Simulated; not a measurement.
# Ag6S8P2, PBE: a self-consistent calculation at fixed positions

Program: an electronic-structure code (development build), plane waves with its own PAW datasets. The cell matches entry 7706793 of the Crystallography Open Database, at 0.989 times its volume per atom.

## Input

Lengths are in Å, energies in eV and positions fractional. Keys for the starting density, mixing and convergence are left out.

```yaml
crystal:
  lattice:
    - [7.60978, 0.0, 0.0]
    - [0.0, 6.827213, 0.0]
    - [0.0, 0.0, 6.473339]
  atoms:
    - { symbol: Ag, position: [0.5, 0.6452, 0.3811] }
    - { symbol: Ag, position: [0.0, 0.3548, 0.8811] }
    - { symbol: Ag, position: [0.77154, 0.20168, 0.43117] }
    - { symbol: Ag, position: [0.72846, 0.79832, 0.93117] }
    - { symbol: Ag, position: [0.22846, 0.20168, 0.43117] }
    - { symbol: Ag, position: [0.27154, 0.79832, 0.93117] }
    - { symbol: S, position: [0.7809, 0.8416, 0.3091] }
    - { symbol: S, position: [0.7191, 0.1584, 0.8091] }
    - { symbol: S, position: [0.2191, 0.8416, 0.3091] }
    - { symbol: S, position: [0.2809, 0.1584, 0.8091] }
    - { symbol: S, position: [0.0, 0.6922, 0.7205] }
    - { symbol: S, position: [0.5, 0.3078, 0.2205] }
    - { symbol: S, position: [0.0, 0.421, 0.2782] }
    - { symbol: S, position: [0.5, 0.579, 0.7782] }
    - { symbol: P, position: [0.0, 0.6953, 0.4049] }
    - { symbol: P, position: [0.5, 0.3047, 0.9049] }
kpoints:
  mp_grid: { grid: [3, 3, 3], shift: [0.0, 0.5, 0.5] }
magnetization:
  spin_polarized: false
scf:
  occupations: { method: fermi_dirac }
  lower_state_search: "off"
hamiltonian:
  pseudopotentials: { kind: paw }
  xc: pbe
basis:
  ecutwfc: 420
```

## Result

- Free energy: -54273.9813 eV per cell, -3392.1238 eV per atom (its zero depends on the PAW datasets)
- Energy extrapolated to zero smearing: -54273.9813 eV per cell
- Valence electrons: 172
- k-points at the start of the run: 8
- Spin: not polarised

Electrons near each atom are the smooth valence density's integral over a sphere (radii in Å: Ag 1.40, S 1.32, P 1.39). The spheres may overlap, only waves up to 11 Å⁻¹ are summed, and the values aren't ionic charges.

| Atom | Electrons |
|---|---|
| Ag 1 | 18.02 |
| Ag 2 | 18.02 |
| Ag 3 | 18.06 |
| Ag 4 | 18.06 |
| Ag 5 | 18.06 |
| Ag 6 | 18.06 |
| S 7 | 5.53 |
| S 8 | 5.53 |
| S 9 | 5.53 |
| S 10 | 5.53 |
| S 11 | 5.54 |
| S 12 | 5.54 |
| S 13 | 5.55 |
| S 14 | 5.55 |
| P 15 | 5.61 |
| P 16 | 5.61 |

Long-wave Fourier components of the smooth valence density, as its integral over the cell times exp(-iG·r), in electrons:

| h k l | d, Å | Re | Im |
|---|---|---|---|
| 0 1 0 | 6.827 | -4.73 | 0.00 |
| 1 1 0 | 5.082 | 0.00 | -20.7 |
| 1 -1 0 | 5.082 | 0.00 | 20.7 |
| 1 0 1 | 4.931 | 5.89 | 11.4 |
| 1 0 -1 | 4.931 | 5.89 | -11.4 |
| 0 1 1 | 4.697 | -3.56 | 25.7 |
| 0 1 -1 | 4.697 | 3.56 | 25.7 |
| 1 1 1 | 3.997 | -12.9 | -10.0 |
| 1 1 -1 | 3.997 | -12.9 | 10.0 |
| 1 -1 1 | 3.997 | -12.9 | -10.0 |
| 1 -1 -1 | 3.997 | -12.9 | 10.0 |
| 2 0 0 | 3.805 | -21.2 | 0.00 |
| 0 2 0 | 3.414 | -61.5 | 0.00 |
| 2 1 0 | 3.324 | -47.1 | 0.00 |

This state isn't known to be the ground state.
